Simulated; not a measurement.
# Mo4Bi7Pb, PBE: a self-consistent calculation at fixed positions

Program: an electronic-structure code (development build), plane waves with its own PAW datasets. The cell is a crystal's, with a point defect. It was generated, and needn't be a real material.

## Input

Lengths are in Å, energies in eV and positions fractional. Keys for the starting density, mixing and convergence are left out.

```yaml
crystal:
  lattice:
    - [0.053089, 6.400549, 5.450765]
    - [3.265173, -3.244613, 2.808245]
    - [3.182111, 3.229626, -2.728665]
  atoms:
    - { symbol: Mo, position: [0.123633, 0.134781, 0.883453] }
    - { symbol: Mo, position: [0.618746, 0.620963, 0.366712] }
    - { symbol: Mo, position: [0.376002, 0.362902, 0.624765] }
    - { symbol: Mo, position: [0.877289, 0.880491, 0.089313] }
    - { symbol: Bi, position: [0.324028, 0.825694, 0.474796] }
    - { symbol: Pb, position: [0.822203, 0.315728, 0.971731] }
    - { symbol: Bi, position: [0.069535, 0.250836, 0.422579] }
    - { symbol: Bi, position: [0.577688, 0.790979, 0.926974] }
    - { symbol: Bi, position: [0.199425, 0.667706, 0.014097] }
    - { symbol: Bi, position: [0.682257, 0.167009, 0.542445] }
    - { symbol: Bi, position: [0.421853, 0.236991, 0.073057] }
    - { symbol: Bi, position: [0.932494, 0.760068, 0.581204] }
kpoints:
  mp_grid: { grid: [2, 4, 4], shift: [0.0, 0.5, 0.5] }
magnetization:
  spin_polarized: false
scf:
  occupations: { method: fermi_dirac }
  lower_state_search: "off"
hamiltonian:
  pseudopotentials: { kind: paw }
  xc: pbe
basis:
  ecutwfc: 420
```

## Result

- Free energy: -118494.3758 eV per cell, -9874.5313 eV per atom (its zero depends on the PAW datasets)
- Energy extrapolated to zero smearing: -118494.2580 eV per cell
- Valence electrons: 175
- k-points at the start of the run: 16
- Spin: not polarised

Electrons near each atom are the smooth valence density's integral over a sphere (radii in Å: Mo 1.40, Bi 1.40, Pb 1.40). The spheres may overlap, only waves up to 11 Å⁻¹ are summed, and the values aren't ionic charges.

| Atom | Electrons |
|---|---|
| Mo 1 | 13.12 |
| Mo 2 | 12.94 |
| Mo 3 | 13.06 |
| Mo 4 | 13.07 |
| Bi 5 | 13.23 |
| Pb 6 | 12.48 |
| Bi 7 | 13.18 |
| Bi 8 | 13.22 |
| Bi 9 | 13.22 |
| Bi 10 | 13.21 |
| Bi 11 | 13.25 |
| Bi 12 | 13.21 |

Long-wave Fourier components of the smooth valence density, as its integral over the cell times exp(-iG·r), in electrons:

| h k l | d, Å | Re | Im |
|---|---|---|---|
| 1 0 0 | 8.302 | -1.37 | -1.78 |
| 0 1 0 | 5.171 | 5.80 | -1.56 |
| 0 0 1 | 5.063 | 2.45 | 3.50 |
| 1 -1 0 | 4.565 | 16.2 | 4.67 |
| 1 0 1 | 4.545 | 8.82 | 1.93 |
| 1 1 0 | 4.232 | 4.65 | 1.74 |
| 0 1 -1 | 4.206 | -1.82 | -2.29 |
| 2 0 0 | 4.151 | -0.89 | 1.95 |
| 1 0 -1 | 4.130 | 1.01 | -1.55 |
| 1 -1 1 | 4.015 | 0.76 | 1.61 |
| 1 1 -1 | 3.534 | 2.82 | 2.45 |
| 2 0 1 | 3.393 | -3.66 | 0.20 |
| 2 -1 0 | 3.379 | 2.31 | 0.89 |
| 0 1 1 | 3.223 | 9.63 | 2.79 |

This state isn't known to be the ground state.
